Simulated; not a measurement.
# Pt6Y2, r2SCAN: a self-consistent calculation at fixed positions

Program: an electronic-structure code (development build), plane waves with its own PAW datasets. The cell is strained, with displaced atoms. It was generated, and needn't be a real material.

## Input

Lengths are in Å, energies in eV and positions fractional. Keys for the starting density, mixing and convergence are left out.

```yaml
crystal:
  lattice:
    - [4.082334, -0.094124, -4.118193]
    - [0.049897, 3.990482, 0.14402]
    - [4.119026, 0.193917, 4.154885]
  atoms:
    - { symbol: Pt, position: [0.265385, 0.519312, 0.756696] }
    - { symbol: Pt, position: [0.743618, 0.513069, 0.259866] }
    - { symbol: Pt, position: [0.997514, 0.993095, 0.486211] }
    - { symbol: Pt, position: [0.506728, 0.033135, 0.998623] }
    - { symbol: Pt, position: [0.26662, 0.492919, 0.235473] }
    - { symbol: Pt, position: [0.76415, 0.48867, 0.779377] }
    - { symbol: "Y", position: [0.014566, 0.001476, 0.006748] }
    - { symbol: "Y", position: [0.480884, 0.987062, 0.508491] }
kpoints:
  mp_grid: { grid: [3, 5, 3], shift: [0.5, 0.5, 0.0] }
magnetization:
  spin_polarized: false
scf:
  occupations: { method: fermi_dirac }
  lower_state_search: "off"
hamiltonian:
  pseudopotentials: { kind: paw }
  xc: r2scan
basis:
  ecutwfc: 500
```

## Result

- Free energy: -82947.7319 eV per cell, -10368.4665 eV per atom (its zero depends on the PAW datasets)
- Energy extrapolated to zero smearing: -82947.6382 eV per cell
- Valence electrons: 130
- k-points at the start of the run: 23
- Spin: not polarised

Electrons near each atom are the smooth valence density's integral over a sphere (radii in Å: Pt 1.40, Y 1.40). The spheres may overlap, only waves up to 11 Å⁻¹ are summed, and the values aren't ionic charges.

| Atom | Electrons |
|---|---|
| Pt 1 | 17.15 |
| Pt 2 | 17.08 |
| Pt 3 | 17.05 |
| Pt 4 | 17.17 |
| Pt 5 | 17.15 |
| Pt 6 | 17.11 |
| Y 7 | 9.19 |
| Y 8 | 9.18 |

Long-wave Fourier components of the smooth valence density, as its integral over the cell times exp(-iG·r), in electrons:

| h k l | d, Å | Re | Im |
|---|---|---|---|
| 0 0 1 | 5.840 | 4.03 | -1.31 |
| 1 0 0 | 5.796 | -2.30 | -0.86 |
| 1 0 -1 | 4.129 | -13.3 | 0.57 |
| 1 0 1 | 4.100 | -12.7 | 0.28 |
| 0 1 0 | 3.982 | -13.0 | -0.50 |
| 0 1 1 | 3.398 | -3.37 | -4.46 |
| 1 -1 0 | 3.333 | 1.16 | -2.91 |
| 1 1 0 | 3.233 | 2.95 | 1.53 |
| 0 1 -1 | 3.192 | -2.96 | -2.92 |
| 1 -1 -1 | 2.973 | -10.9 | 4.85 |
| 0 0 2 | 2.920 | -10.3 | 5.18 |
| 2 0 0 | 2.898 | -10.6 | 4.97 |
| 1 1 1 | 2.892 | -10.5 | 3.04 |
| 1 -1 1 | 2.822 | -11.2 | -7.61 |

This state isn't known to be the ground state.
